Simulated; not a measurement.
# TbB2Co3, r2SCAN +U: a self-consistent calculation at fixed positions

Program: an electronic-structure code (development build), plane waves with its own PAW datasets. The cell is strained, with displaced atoms. It was generated, and needn't be a real material.

## Input

Lengths are in Å, energies in eV and positions fractional. Keys for the starting density, mixing and convergence are left out.

```yaml
crystal:
  lattice:
    - [5.158344, -0.019308, -0.045406]
    - [-2.595893, 4.501661, 0.011823]
    - [-0.027075, -0.007491, 3.102441]
  atoms:
    - { symbol: Tb, position: [0.010287, 0.045917, 0.035482], spin: 6.0 }
    - { symbol: B, position: [0.352781, 0.700287, 0.991477] }
    - { symbol: B, position: [0.705175, 0.351493, 0.041092] }
    - { symbol: Co, position: [0.478333, 0.00246, 0.528799], spin: 3.0 }
    - { symbol: Co, position: [0.506196, 0.483975, 0.476202], spin: 3.0 }
    - { symbol: Co, position: [0.982899, 0.466063, 0.55612], spin: 3.0 }
kpoints:
  mp_grid: { grid: [4, 4, 6], shift: [0.5, 0.0, 0.0] }
magnetization:
  spin_polarized: true
scf:
  occupations: { method: fermi_dirac, width: 0.0199 }
hamiltonian:
  pseudopotentials: { kind: paw }
  xc: r2scan
  hubbard:
    projectors: all-electron-ortho-atomic
    sites:
      - { species: Co, l: d, u_eff: 3.02 }
      - { species: Tb, l: f, u_eff: 5.25 }
basis:
  ecutwfc: 500
```

## Result

- Free energy: -25660.0662 eV per cell, -4276.6777 eV per atom (its zero depends on the PAW datasets)
- Energy extrapolated to zero smearing: -25660.0648 eV per cell
- Valence electrons: 76
- k-points at the start of the run: 48
- Spin: collinear
- Total spin moment of the cell: about 4.7 μB

Electrons near each atom are the smooth valence density's integral over a sphere (radii in Å: Tb 1.40, B 1.15, Co 1.39). The spheres may overlap, only waves up to 11 Å⁻¹ are summed, and the values aren't ionic charges. The spin moments are the program's own, from other spheres that don't overlap.

| Atom | Electrons | Spin moment, μB |
|---|---|---|
| Tb 1 | 16.89 | 6.14 |
| B 2 | 2.82 | 0.06 |
| B 3 | 3.04 | -0.01 |
| Co 4 | 17.12 | -1.55 |
| Co 5 | 16.97 | -1.63 |
| Co 6 | 17.27 | 1.42 |

Long-wave Fourier components of the smooth valence density, as its integral over the cell times exp(-iG·r), in electrons:

| h k l | d, Å | Re | Im |
|---|---|---|---|
| 0 1 0 | 4.492 | -2.11 | -8.75 |
| 1 -1 0 | 4.487 | -2.79 | 0.60 |
| 1 0 0 | 4.458 | -1.81 | -0.47 |
| 0 0 1 | 3.102 | -22.9 | 1.95 |
| 1 -2 0 | 2.598 | -0.92 | 2.52 |
| 1 1 0 | 2.581 | 0.41 | -8.61 |
| 2 -1 0 | 2.579 | -0.04 | 6.44 |
| 1 0 -1 | 2.568 | 20.6 | -2.01 |
| 1 -1 -1 | 2.567 | 19.1 | 14.2 |
| 0 1 -1 | 2.558 | 19.2 | 3.12 |
| 0 1 1 | 2.547 | 18.7 | -1.03 |
| 1 -1 1 | 2.537 | 18.7 | -5.37 |
| 1 0 1 | 2.526 | 20.6 | 0.95 |
| 0 2 0 | 2.246 | 36.9 | 1.70 |

This state isn't known to be the ground state. An open f shell has many self-consistent states, and a run often ends in a higher one.
